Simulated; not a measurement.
# Ba2Mg2F8, PBE: a self-consistent calculation at fixed positions

Program: an electronic-structure code (development build), plane waves with its own PAW datasets. The cell is strained, with displaced atoms. It was generated, and needn't be a real material.

## Input

Lengths are in Å, energies in eV and positions fractional. Keys for the starting density, mixing and convergence are left out.

```yaml
crystal:
  lattice:
    - [4.090823, 0.084124, -0.047713]
    - [1.897581, -7.200537, -0.198916]
    - [0.067338, -0.140592, -5.858726]
  atoms:
    - { symbol: Ba, position: [0.884072, 0.302498, 0.455213] }
    - { symbol: Ba, position: [0.124007, 0.735694, 0.90933] }
    - { symbol: Mg, position: [0.436371, 0.177827, 0.963756] }
    - { symbol: Mg, position: [0.571522, 0.817788, 0.523576] }
    - { symbol: F, position: [0.316086, 0.385585, 0.239184] }
    - { symbol: F, position: [0.647946, 0.616247, 0.611365] }
    - { symbol: F, position: [0.321144, 0.344303, 0.734774] }
    - { symbol: F, position: [0.604431, 0.695673, 0.201059] }
    - { symbol: F, position: [0.433669, 0.036072, 0.302905] }
    - { symbol: F, position: [0.550448, 0.974751, 0.826366] }
    - { symbol: F, position: [0.930311, 0.169808, 0.018528] }
    - { symbol: F, position: [0.074828, 0.828029, 0.518323] }
kpoints:
  mp_grid: { grid: [5, 3, 3], shift: [0.5, 0.5, 0.5] }
magnetization:
  spin_polarized: false
scf:
  occupations: { method: fermi_dirac }
  lower_state_search: "off"
hamiltonian:
  pseudopotentials: { kind: paw }
  xc: pbe
basis:
  ecutwfc: 420
```

## Result

- Free energy: -22231.7219 eV per cell, -1852.6435 eV per atom (its zero depends on the PAW datasets)
- Energy extrapolated to zero smearing: -22231.7219 eV per cell
- Valence electrons: 96
- k-points at the start of the run: 23
- Spin: not polarised

Electrons near each atom are the smooth valence density's integral over a sphere (radii in Å: Ba 1.40, Mg 1.40, F 0.96). The spheres may overlap, only waves up to 11 Å⁻¹ are summed, and the values aren't ionic charges.

| Atom | Electrons |
|---|---|
| Ba 1 | 7.43 |
| Ba 2 | 7.41 |
| Mg 3 | 10.56 |
| Mg 4 | 11.33 |
| F 5 | 6.74 |
| F 6 | 6.91 |
| F 7 | 6.78 |
| F 8 | 6.71 |
| F 9 | 6.73 |
| F 10 | 6.81 |
| F 11 | 6.73 |
| F 12 | 6.77 |

Long-wave Fourier components of the smooth valence density, as its integral over the cell times exp(-iG·r), in electrons:

| h k l | d, Å | Re | Im |
|---|---|---|---|
| 0 1 0 | 7.232 | 7.95 | 0.88 |
| 0 0 1 | 5.852 | -3.39 | 2.43 |
| 0 1 1 | 4.662 | 1.87 | -14.1 |
| 0 1 -1 | 4.444 | 9.03 | -17.1 |
| 1 0 0 | 3.977 | -21.0 | -3.11 |
| 1 1 0 | 3.891 | -16.2 | -1.77 |
| 0 2 0 | 3.616 | -18.9 | 2.61 |
| 1 0 1 | 3.306 | -0.38 | -6.29 |
| 1 1 1 | 3.296 | -6.78 | 11.7 |
| 1 0 -1 | 3.273 | 0.62 | -6.93 |
| 1 1 -1 | 3.187 | 6.54 | 12.6 |
| 1 -1 0 | 3.184 | 5.63 | 3.85 |
| 0 2 1 | 3.146 | -3.44 | -19.7 |
| 1 2 0 | 3.055 | 4.75 | 2.70 |

This state isn't known to be the ground state.
